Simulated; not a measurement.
# Sr2RuO4, r2SCAN +U: a self-consistent calculation at fixed positions

Program: an electronic-structure code (development build), plane waves with its own PAW datasets. The cell is a slab in vacuum. It was generated, and needn't be a real material.

## Input

Lengths are in Å, energies in eV and positions fractional. Keys for the starting density, mixing and convergence are left out.

```yaml
crystal:
  lattice:
    - [6.841651, 0.0, 0.0]
    - [-1.002999, 3.70838, 0.0]
    - [0.0, 0.0, 20.10593849]
  atoms:
    - { symbol: Sr, position: [0.465462, 0.786261, 0.57723933] }
    - { symbol: Sr, position: [0.766518, 0.384905, 0.43660979] }
    - { symbol: Ru, position: [0.0898, 0.112481, 0.51363617], spin: 2.0 }
    - { symbol: O, position: [0.088557, 0.563246, 0.51530329] }
    - { symbol: O, position: [0.015889, 0.989638, 0.42276067] }
    - { symbol: O, position: [0.799393, 0.940768, 0.53990735] }
    - { symbol: O, position: [0.375283, 0.180366, 0.49001549] }
kpoints:
  mp_grid: { grid: [3, 5, 1], shift: [0.5, 0.5, 0.0] }
magnetization:
  spin_polarized: true
scf:
  occupations: { method: fermi_dirac }
hamiltonian:
  pseudopotentials: { kind: paw }
  xc: r2scan
  hubbard:
    sites: [{ species: Ru, l: d, u_eff: 1.05 }]
    projectors: all-electron-ortho-atomic
efield:
  axis: 3
  dipole_correction: true
basis:
  ecutwfc: 500
```

## Result

- Free energy: -15274.5748 eV per cell, -2182.0821 eV per atom (its zero depends on the PAW datasets)
- Energy extrapolated to zero smearing: -15274.5472 eV per cell
- Valence electrons: 60
- k-points at the start of the run: 8
- Spin: collinear
- Total spin moment of the cell: about 2.0 μB

Electrons near each atom are the smooth valence density's integral over a sphere (radii in Å: Sr 1.40, Ru 1.40, O 0.95). The spheres may overlap, only waves up to 11 Å⁻¹ are summed, and the values aren't ionic charges. The spin moments are the program's own, from other spheres that don't overlap.

| Atom | Electrons | Spin moment, μB |
|---|---|---|
| Sr 1 | 8.06 | -0.02 |
| Sr 2 | 8.01 | 0.01 |
| Ru 3 | 15.92 | 1.08 |
| O 4 | 5.82 | 0.26 |
| O 5 | 5.62 | 0.03 |
| O 6 | 5.65 | 0.11 |
| O 7 | 5.63 | 0.14 |

Eigenvalues of the Hubbard occupation matrices (spin up; spin down):

- Ru 3 4d: 0.45 0.50 0.96 0.98 0.98; 0.34 0.38 0.42 0.46 0.72

Long-wave Fourier components of the smooth valence density, as its integral over the cell times exp(-iG·r), in electrons:

| h k l | d, Å | Re | Im |
|---|---|---|---|
| 0 0 1 | 20.106 | -56.4 | 1.00 |
| 0 0 2 | 10.053 | 46.8 | -1.91 |
| 0 0 3 | 6.702 | -33.9 | 2.87 |
| 1 0 0 | 6.604 | 13.4 | -3.61 |
| 1 0 1 | 6.274 | -10.6 | -0.42 |
| 1 0 -1 | 6.274 | -16.0 | 8.41 |
| 1 0 2 | 5.520 | 8.19 | 1.95 |
| 1 0 -2 | 5.520 | 17.4 | -12.2 |
| 0 0 4 | 5.027 | 21.0 | -4.10 |
| 1 0 3 | 4.704 | -6.55 | -0.14 |
| 1 0 -3 | 4.704 | -17.2 | 13.6 |
| 0 0 5 | 4.021 | -10.5 | 5.64 |
| 1 0 4 | 4.000 | 5.67 | -4.63 |
| 1 0 -4 | 4.000 | 15.2 | -12.4 |

This state isn't known to be the ground state.
